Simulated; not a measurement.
# Sr2Mg2F8, a composed functional: a self-consistent calculation at fixed positions

Program: an electronic-structure code (development build), plane waves with its own PAW datasets. The cell matches entry 7218677 of the Crystallography Open Database, at 1.019 times its volume per atom.

## Input

Lengths are in Å, energies in eV and positions fractional. Keys for the starting density, mixing and convergence are left out.

```yaml
crystal:
  lattice:
    - [3.961872, 0.0, 0.0]
    - [1.980936, -7.289763, 0.0]
    - [0.0, 0.0, -5.673617]
  atoms:
    - { symbol: Sr, position: [0.34183, 0.31634, 0.95382] }
    - { symbol: Sr, position: [0.65817, 0.68366, 0.45382] }
    - { symbol: Mg, position: [0.9165, 0.167, 0.4052] }
    - { symbol: Mg, position: [0.0835, 0.833, 0.9052] }
    - { symbol: F, position: [0.8398, 0.3204, 0.687] }
    - { symbol: F, position: [0.1602, 0.6796, 0.187] }
    - { symbol: F, position: [0.0327, 0.9346, 0.5709] }
    - { symbol: F, position: [0.9673, 0.0654, 0.0709] }
    - { symbol: F, position: [0.7999, 0.4002, 0.2131] }
    - { symbol: F, position: [0.2001, 0.5998, 0.7131] }
    - { symbol: F, position: [0.4157, 0.1686, 0.387] }
    - { symbol: F, position: [0.5843, 0.8314, 0.887] }
kpoints:
  mp_grid: { grid: [5, 3, 3], shift: [0.5, 0.5, 0.5] }
magnetization:
  spin_polarized: false
scf:
  occupations: { method: gaussian, width: 0.1277 }
  lower_state_search: "off"
hamiltonian:
  pseudopotentials: { kind: paw }
  xc: { exchange: r2scan, correlation: pbe }
basis:
  ecutwfc: 500
```

## Result

- Free energy: -17465.3618 eV per cell, -1455.4468 eV per atom (its zero depends on the PAW datasets)
- Energy extrapolated to zero smearing: -17465.3618 eV per cell
- Valence electrons: 96
- k-points at the start of the run: 16
- Spin: not polarised

Electrons near each atom are the smooth valence density's integral over a sphere (radii in Å: Sr 1.40, Mg 1.40, F 0.96). The spheres may overlap, only waves up to 11 Å⁻¹ are summed, and the values aren't ionic charges.

| Atom | Electrons |
|---|---|
| Sr 1 | 7.98 |
| Sr 2 | 7.98 |
| Mg 3 | 9.95 |
| Mg 4 | 9.95 |
| F 5 | 6.79 |
| F 6 | 6.79 |
| F 7 | 6.81 |
| F 8 | 6.81 |
| F 9 | 6.80 |
| F 10 | 6.80 |
| F 11 | 6.80 |
| F 12 | 6.80 |

Long-wave Fourier components of the smooth valence density, as its integral over the cell times exp(-iG·r), in electrons:

| h k l | d, Å | Re | Im |
|---|---|---|---|
| 0 1 0 | 7.290 | 4.57 | 0.00 |
| 0 1 1 | 4.477 | -10.6 | 6.71 |
| 0 1 -1 | 4.477 | 10.6 | 6.71 |
| 1 0 0 | 3.823 | 18.8 | 0.00 |
| 1 1 0 | 3.823 | 18.8 | 0.00 |
| 0 2 0 | 3.645 | -17.3 | 0.00 |
| 1 0 1 | 3.171 | 5.32 | -8.66 |
| 1 0 -1 | 3.171 | -5.32 | -8.66 |
| 1 1 1 | 3.171 | -5.32 | 8.66 |
| 1 1 -1 | 3.171 | 5.32 | 8.66 |
| 1 2 0 | 3.071 | -1.54 | 0.00 |
| 1 -1 0 | 3.071 | -1.54 | 0.00 |
| 0 2 1 | 3.067 | -16.5 | 16.0 |
| 0 2 -1 | 3.067 | 16.5 | 16.0 |

This state isn't known to be the ground state.
